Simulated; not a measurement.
# Nb2Rh2, PBE: a self-consistent calculation at fixed positions

Program: an electronic-structure code (development build), plane waves with its own PAW datasets. The cell matches entry 1522782 of the Crystallography Open Database, at 1.002 times its volume per atom.

## Input

Lengths are in Å, energies in eV and positions fractional. Keys for the starting density, mixing and convergence are left out.

```yaml
crystal:
  lattice:
    - [4.512968, 0.0, 0.0]
    - [0.0, 2.814851, 0.0]
    - [0.0, 0.0, 4.811164]
  atoms:
    - { symbol: Nb, position: [0.25, 0.0, 0.182] }
    - { symbol: Nb, position: [0.75, 0.0, 0.818] }
    - { symbol: Rh, position: [0.25, 0.5, 0.672] }
    - { symbol: Rh, position: [0.75, 0.5, 0.328] }
kpoints:
  mp_grid: { grid: [4, 6, 4], shift: [0.5, 0.5, 0.5] }
magnetization:
  spin_polarized: false
scf:
  occupations: { method: methfessel_paxton, width: 0.0102 }
  lower_state_search: "off"
hamiltonian:
  pseudopotentials: { kind: paw }
  xc: pbe
basis:
  ecutwfc: 420
```

## Result

- Free energy: -21911.7379 eV per cell, -5477.9345 eV per atom (its zero depends on the PAW datasets)
- Energy extrapolated to zero smearing: -21911.7379 eV per cell
- Valence electrons: 60
- k-points at the start of the run: 12
- Spin: not polarised

Electrons near each atom are the smooth valence density's integral over a sphere (radii in Å: Nb 1.40, Rh 1.40). The spheres may overlap, only waves up to 11 Å⁻¹ are summed, and the values aren't ionic charges.

| Atom | Electrons |
|---|---|
| Nb 1 | 11.56 |
| Nb 2 | 11.56 |
| Rh 3 | 16.54 |
| Rh 4 | 16.54 |

Long-wave Fourier components of the smooth valence density, as its integral over the cell times exp(-iG·r), in electrons:

| h k l | d, Å | Re | Im |
|---|---|---|---|
| 0 0 1 | 4.811 | -5.03 | 0.00 |
| 1 0 1 | 3.292 | 6.69 | 0.00 |
| 1 0 -1 | 3.292 | -6.69 | 0.00 |
| 0 1 0 | 2.815 | -7.74 | 0.00 |
| 0 1 1 | 2.430 | 12.4 | 0.00 |
| 0 1 -1 | 2.430 | 12.4 | 0.00 |
| 0 0 2 | 2.406 | -16.3 | 0.00 |
| 2 0 0 | 2.256 | -24.9 | 0.00 |
| 1 1 1 | 2.139 | -20.5 | 0.00 |
| 1 1 -1 | 2.139 | 20.5 | 0.00 |
| 1 -1 1 | 2.139 | -20.5 | 0.00 |
| 1 -1 -1 | 2.139 | 20.5 | 0.00 |
| 1 0 2 | 2.123 | -18.2 | 0.00 |
| 1 0 -2 | 2.123 | 18.2 | 0.00 |

This state isn't known to be the ground state.
